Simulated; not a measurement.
# BiLi, PBEsol: a self-consistent calculation at fixed positions

Program: an electronic-structure code (development build), plane waves with its own PAW datasets. The cell is a known structure type with other elements put in, at an estimated volume. It was generated, and needn't be a real material.

## Input

Lengths are in Å, energies in eV and positions fractional. Keys for the starting density, mixing and convergence are left out.

```yaml
crystal:
  lattice:
    - [0.0, 2.90051, 2.90051]
    - [2.90051, 0.0, 2.90051]
    - [2.90051, 2.90051, 0.0]
  atoms:
    - { symbol: Bi, position: [0.0, 0.0, 0.0] }
    - { symbol: Li, position: [0.5, 0.5, 0.5] }
kpoints:
  mp_grid: { grid: [5, 5, 5], shift: [0.0, 0.0, 0.0] }
magnetization:
  spin_polarized: false
scf:
  occupations: { method: fermi_dirac }
  lower_state_search: "off"
hamiltonian:
  pseudopotentials: { kind: paw }
  xc: pbesol
basis:
  ecutwfc: 420
```

## Result

- Free energy: -12445.1477 eV per cell, -6222.5738 eV per atom (its zero depends on the PAW datasets)
- Energy extrapolated to zero smearing: -12445.1183 eV per cell
- Valence electrons: 18
- k-points at the start of the run: 10
- Spin: not polarised

Electrons near each atom are the smooth valence density's integral over a sphere (radii in Å: Bi 1.40, Li 1.40). The spheres may overlap, only waves up to 11 Å⁻¹ are summed, and the values aren't ionic charges.

| Atom | Electrons |
|---|---|
| Bi 1 | 12.78 |
| Li 2 | 2.72 |

Long-wave Fourier components of the smooth valence density, as its integral over the cell times exp(-iG·r), in electrons:

| h k l | d, Å | Re | Im |
|---|---|---|---|
| 0 0 1 | 3.349 | 6.84 | 0.00 |
| 0 1 0 | 3.349 | 6.84 | 0.00 |
| 1 0 0 | 3.349 | 6.84 | 0.00 |
| 1 1 1 | 3.349 | 6.84 | 0.00 |
| 0 1 1 | 2.901 | 9.31 | 0.00 |
| 1 0 1 | 2.901 | 9.31 | 0.00 |
| 1 1 0 | 2.901 | 9.31 | 0.00 |
| 0 1 -1 | 2.051 | 6.09 | 0.00 |
| 1 0 -1 | 2.051 | 6.09 | 0.00 |
| 1 1 2 | 2.051 | 6.09 | 0.00 |
| 1 2 1 | 2.051 | 6.09 | 0.00 |
| 1 -1 0 | 2.051 | 6.09 | 0.00 |
| 2 1 1 | 2.051 | 6.09 | 0.00 |
| 0 1 2 | 1.749 | 1.93 | 0.00 |

This state isn't known to be the ground state.
